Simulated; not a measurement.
# NaScO2, a composed functional: a self-consistent calculation at fixed positions

Program: an electronic-structure code (development build), plane waves with its own PAW datasets. The cell is strained, with displaced atoms. It was generated, and needn't be a real material.

## Input

Lengths are in Å, energies in eV and positions fractional. Keys for the starting density, mixing and convergence are left out.

```yaml
crystal:
  lattice:
    - [3.169912, 0.015163, -0.036364]
    - [-1.571824, 2.761827, -0.012034]
    - [-0.071046, -1.906035, 5.492798]
  atoms:
    - { symbol: Na, position: [0.489007, 0.024461, 0.507619] }
    - { symbol: Sc, position: [0.005626, 0.002217, 0.992216] }
    - { symbol: O, position: [0.282256, 0.529144, 0.78176] }
    - { symbol: O, position: [0.766657, 0.474913, 0.207465] }
kpoints:
  mp_grid: { grid: [4, 4, 2], shift: [0, 0, 0] }
magnetization:
  spin_polarized: false
scf:
  occupations: { method: fermi_dirac }
hamiltonian:
  pseudopotentials: { kind: paw }
  xc:
    exchange: hjs_pbesol
    correlation: pbesol
    exx: { coeff: 0.15, omega: 0.237 }
basis:
  ecutwfc: 420
```

## Result

The hybrid ran on the mesh above. Its free energy and density were then corrected to a 7×7×4 mesh, by adding the change that a PBEsol run showed between the two meshes.

- Free energy: -4724.0232 eV per cell, -1181.0058 eV per atom (its zero depends on the PAW datasets)
- Valence electrons: 32
- k-points at the start of the run: 20
- Spin: not polarised

Electrons near each atom are the smooth valence density's integral over a sphere (radii in Å: Na 1.40, Sc 1.40, O 0.95). The spheres may overlap, only waves up to 11 Å⁻¹ are summed, and the values aren't ionic charges.

| Atom | Electrons |
|---|---|
| Na 1 | 8.49 |
| Sc 2 | 9.87 |
| O 3 | 5.71 |
| O 4 | 5.69 |

Long-wave Fourier components of the smooth valence density, as the integral over the cell of the density times exp(-iG·r), in electrons:

| h k l | d, Å | Re | Im |
|---|---|---|---|
| 0 0 1 | 5.471 | 3.51 | 0.89 |
| 0 1 -1 | 2.740 | -1.17 | 0.35 |
| 0 0 2 | 2.735 | 4.55 | -0.56 |
| 1 0 0 | 2.710 | -1.09 | -0.59 |
| 1 -1 0 | 2.706 | -1.56 | -1.38 |
| 1 0 -1 | 2.642 | 3.81 | 1.80 |
| 0 1 0 | 2.607 | 3.64 | -0.94 |
| 1 -1 1 | 2.592 | 3.59 | 2.12 |
| 0 1 -2 | 2.318 | 17.7 | -1.45 |
| 1 -1 -1 | 2.288 | 17.1 | 0.04 |
| 1 0 1 | 2.259 | 17.3 | -0.63 |
| 1 0 -2 | 2.146 | -3.75 | -0.91 |
| 1 -1 2 | 2.094 | -3.35 | -0.21 |
| 0 1 1 | 2.094 | -3.62 | 1.20 |

This state isn't known to be the ground state.
